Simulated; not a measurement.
# Gd2Co4Si2C2, PBE: a self-consistent calculation at fixed positions

Program: an electronic-structure code (development build), plane waves with its own PAW datasets. The cell is a slab in vacuum. It was generated, and needn't be a real material.

## Input

Lengths are in Å, energies in eV and positions fractional. Keys for the starting density, mixing and convergence are left out.

```yaml
crystal:
  lattice:
    - [3.741875, 0.0, 0.0]
    - [1.850398, 5.361115, 0.0]
    - [0.0, 0.0, 15.917685]
  atoms:
    - { symbol: Gd, position: [0.953508, 0.91758, 0.399385] }
    - { symbol: Gd, position: [0.960385, 0.10838, 0.173423] }
    - { symbol: Co, position: [0.571256, 0.744237, 0.251978] }
    - { symbol: Co, position: [0.229382, 0.370942, 0.045106] }
    - { symbol: Co, position: [0.223284, 0.395751, 0.311574] }
    - { symbol: Co, position: [0.621942, 0.684093, 0.078212] }
    - { symbol: Si, position: [0.673217, 0.518481, 0.390565] }
    - { symbol: Si, position: [0.229506, 0.540413, 0.19006] }
    - { symbol: C, position: [0.456039, 0.049233, 0.064495] }
    - { symbol: C, position: [0.440874, 0.048158, 0.289045] }
kpoints:
  mp_grid: { grid: [5, 4, 1], shift: [0.5, 0.5, 0.0] }
magnetization:
  spin_polarized: false
scf:
  occupations: { method: fermi_dirac }
  lower_state_search: "off"
hamiltonian:
  pseudopotentials: { kind: paw }
  xc: pbe
basis:
  ecutwfc: 420
```

## Result

- Free energy: -40926.5722 eV per cell, -4092.6572 eV per atom (its zero depends on the PAW datasets)
- Energy extrapolated to zero smearing: -40925.6406 eV per cell
- Valence electrons: 120
- k-points at the start of the run: 10
- Spin: not polarised

Electrons near each atom are the smooth valence density's integral over a sphere (radii in Å: Gd 1.40, Co 1.39, Si 1.40, C 1.06). The spheres may overlap, only waves up to 11 Å⁻¹ are summed, and the values aren't ionic charges.

| Atom | Electrons |
|---|---|
| Gd 1 | 15.89 |
| Gd 2 | 15.93 |
| Co 3 | 17.34 |
| Co 4 | 16.81 |
| Co 5 | 17.22 |
| Co 6 | 16.52 |
| Si 7 | 3.36 |
| Si 8 | 3.79 |
| C 9 | 3.67 |
| C 10 | 3.88 |

Long-wave Fourier components of the smooth valence density, as its integral over the cell times exp(-iG·r), in electrons:

| h k l | d, Å | Re | Im |
|---|---|---|---|
| 0 0 1 | 15.918 | 19.5 | -82.3 |
| 0 0 2 | 7.959 | -12.2 | -8.07 |
| 0 1 0 | 5.361 | -4.07 | 5.90 |
| 0 0 3 | 5.306 | 18.7 | -19.3 |
| 0 1 1 | 5.081 | -6.54 | -5.96 |
| 0 1 -1 | 5.081 | -17.9 | -5.43 |
| 0 1 2 | 4.446 | -7.27 | 0.30 |
| 0 1 -2 | 4.446 | -2.59 | -6.36 |
| 0 0 4 | 3.979 | -0.40 | -24.1 |
| 0 1 3 | 3.771 | -18.1 | -4.87 |
| 0 1 -3 | 3.771 | -20.5 | -3.34 |
| 1 0 0 | 3.537 | -0.77 | -7.08 |
| 1 1 0 | 3.529 | -16.6 | -4.42 |
| 1 0 1 | 3.453 | -15.5 | -1.89 |

This state isn't known to be the ground state.
